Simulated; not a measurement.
# O5CuAgBa2, r2SCAN: a self-consistent calculation at fixed positions

Program: an electronic-structure code (development build), plane waves with its own PAW datasets. The cell is a slab in vacuum. It was generated, and needn't be a real material.

## Input

Lengths are in Å, energies in eV and positions fractional. Keys for the starting density, mixing and convergence are left out.

```yaml
crystal:
  lattice:
    - [3.744893, 0.0, 0.0]
    - [-0.024511, -3.632806, 0.0]
    - [0.0, 0.0, 23.6723692]
  atoms:
    - { symbol: O, position: [0.478816, 0.506664, 0.35906841] }
    - { symbol: Cu, position: [0.992355, 0.029814, 0.55575989] }
    - { symbol: O, position: [0.000141, 0.517209, 0.56433158] }
    - { symbol: O, position: [0.510154, 0.029382, 0.55916978] }
    - { symbol: Ag, position: [0.978937, 0.028229, 0.36721579] }
    - { symbol: O, position: [0.013894, 0.015057, 0.48764147] }
    - { symbol: O, position: [0.020927, 0.069069, 0.64093159] }
    - { symbol: Ba, position: [0.467921, 0.507965, 0.48152786] }
    - { symbol: Ba, position: [0.550734, 0.560943, 0.63199026] }
kpoints:
  mp_grid: { grid: [5, 5, 1], shift: [0.0, 0.0, 0.0] }
magnetization:
  spin_polarized: true
scf:
  occupations: { method: fermi_dirac }
hamiltonian:
  pseudopotentials: { kind: paw }
  xc: r2scan
efield:
  axis: 3
  dipole_correction: true
basis:
  ecutwfc: 500
```

## Result

- Free energy: -29003.0506 eV per cell, -3222.5612 eV per atom (its zero depends on the PAW datasets)
- Energy extrapolated to zero smearing: -29002.9942 eV per cell
- Valence electrons: 88
- k-points at the start of the run: 13
- Spin: collinear
- Total spin moment of the cell: about -0.6 μB

Electrons near each atom are the smooth valence density's integral over a sphere (radii in Å: O 0.95, Cu 1.40, Ag 1.40, Ba 1.40). The spheres may overlap, only waves up to 11 Å⁻¹ are summed, and the values aren't ionic charges. The spin moments are the program's own, from other spheres that don't overlap.

| Atom | Electrons | Spin moment, μB |
|---|---|---|
| O 1 | 5.34 | -0.67 |
| Cu 2 | 21.13 | -0.01 |
| O 3 | 5.82 | 0.00 |
| O 4 | 5.79 | 0.00 |
| Ag 5 | 17.68 | -0.13 |
| O 6 | 5.87 | -0.02 |
| O 7 | 5.62 | 0.16 |
| Ba 8 | 7.57 | 0.00 |
| Ba 9 | 7.63 | 0.01 |

Long-wave Fourier components of the smooth valence density, as its integral over the cell times exp(-iG·r), in electrons:

| h k l | d, Å | Re | Im |
|---|---|---|---|
| 0 0 1 | 23.672 | -71.4 | 2.65 |
| 0 0 2 | 11.836 | 32.5 | -8.15 |
| 0 0 3 | 7.891 | 4.18 | 16.8 |
| 0 0 4 | 5.918 | -19.2 | -25.4 |
| 0 0 5 | 4.734 | 11.2 | 29.0 |
| 0 0 6 | 3.945 | 5.16 | -24.3 |
| 1 0 0 | 3.745 | 25.4 | 1.73 |
| 1 0 1 | 3.699 | -21.5 | -1.51 |
| 1 0 -1 | 3.699 | -21.0 | -0.59 |
| 0 1 0 | 3.633 | 24.5 | -6.13 |
| 0 1 1 | 3.591 | -20.9 | 4.07 |
| 0 1 -1 | 3.591 | -20.4 | 5.87 |
| 1 0 2 | 3.570 | 11.5 | -2.33 |
| 1 0 -2 | 3.570 | 10.4 | 1.23 |

This state isn't known to be the ground state.
